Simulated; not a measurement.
# Cs2Gd2S4, r2SCAN: a self-consistent calculation at fixed positions

Program: an electronic-structure code (development build), plane waves with its own PAW datasets. The cell is strained, with displaced atoms. It was generated, and needn't be a real material.

## Input

Lengths are in Å, energies in eV and positions fractional. Keys for the starting density, mixing and convergence are left out.

```yaml
crystal:
  lattice:
    - [2.020657, 3.489707, 0.000729]
    - [-2.020302, 3.489503, -0.003417]
    - [0.016135, -0.00604, 15.6366]
  atoms:
    - { symbol: Cs, position: [0.35222, 0.314276, 0.24895] }
    - { symbol: Cs, position: [0.649196, 0.676061, 0.749782] }
    - { symbol: Gd, position: [0.009263, 0.004633, 0.001612] }
    - { symbol: Gd, position: [0.991168, 0.018815, 0.501989] }
    - { symbol: S, position: [0.334032, 0.350424, 0.599196] }
    - { symbol: S, position: [0.663567, 0.66397, 0.098397] }
    - { symbol: S, position: [0.32007, 0.332371, 0.899513] }
    - { symbol: S, position: [0.660744, 0.69204, 0.399678] }
kpoints:
  mp_grid: { grid: [5, 5, 2], shift: [0.5, 0.5, 0.5] }
magnetization:
  spin_polarized: false
scf:
  occupations: { method: cold, width: 0.0585 }
hamiltonian:
  pseudopotentials: { kind: paw }
  xc: r2scan
basis:
  ecutwfc: 500
```

## Result

- Free energy: -33686.7085 eV per cell, -4210.8386 eV per atom (its zero depends on the PAW datasets)
- Energy extrapolated to zero smearing: -33686.7085 eV per cell
- Valence electrons: 78
- k-points at the start of the run: 25
- Spin: not polarised

Electrons near each atom are the smooth valence density's integral over a sphere (radii in Å: Cs 1.40, Gd 1.40, S 1.32). The spheres may overlap, only waves up to 11 Å⁻¹ are summed, and the values aren't ionic charges.

| Atom | Electrons |
|---|---|
| Cs 1 | 6.74 |
| Cs 2 | 6.74 |
| Gd 3 | 15.74 |
| Gd 4 | 15.73 |
| S 5 | 5.41 |
| S 6 | 5.41 |
| S 7 | 5.38 |
| S 8 | 5.38 |

Long-wave Fourier components of the smooth valence density, as its integral over the cell times exp(-iG·r), in electrons:

| h k l | d, Å | Re | Im |
|---|---|---|---|
| 0 0 1 | 15.637 | 0.06 | 0.07 |
| 0 0 2 | 7.818 | 24.4 | -0.76 |
| 0 0 3 | 5.212 | -0.03 | 0.07 |
| 0 0 4 | 3.909 | 21.8 | -1.24 |
| 1 0 0 | 3.497 | 12.0 | -0.24 |
| 0 1 0 | 3.497 | 13.3 | -1.43 |
| 1 1 0 | 3.490 | 12.6 | -1.68 |
| 0 1 -1 | 3.414 | 0.03 | 1.27 |
| 1 0 1 | 3.414 | 0.82 | -1.11 |
| 1 0 -1 | 3.412 | -0.35 | -1.66 |
| 0 1 1 | 3.411 | -0.24 | 0.06 |
| 1 1 -1 | 3.406 | -0.22 | -1.17 |
| 1 1 1 | 3.405 | -0.08 | -0.43 |
| 0 1 -2 | 3.195 | 23.1 | -1.64 |

This state isn't known to be the ground state.
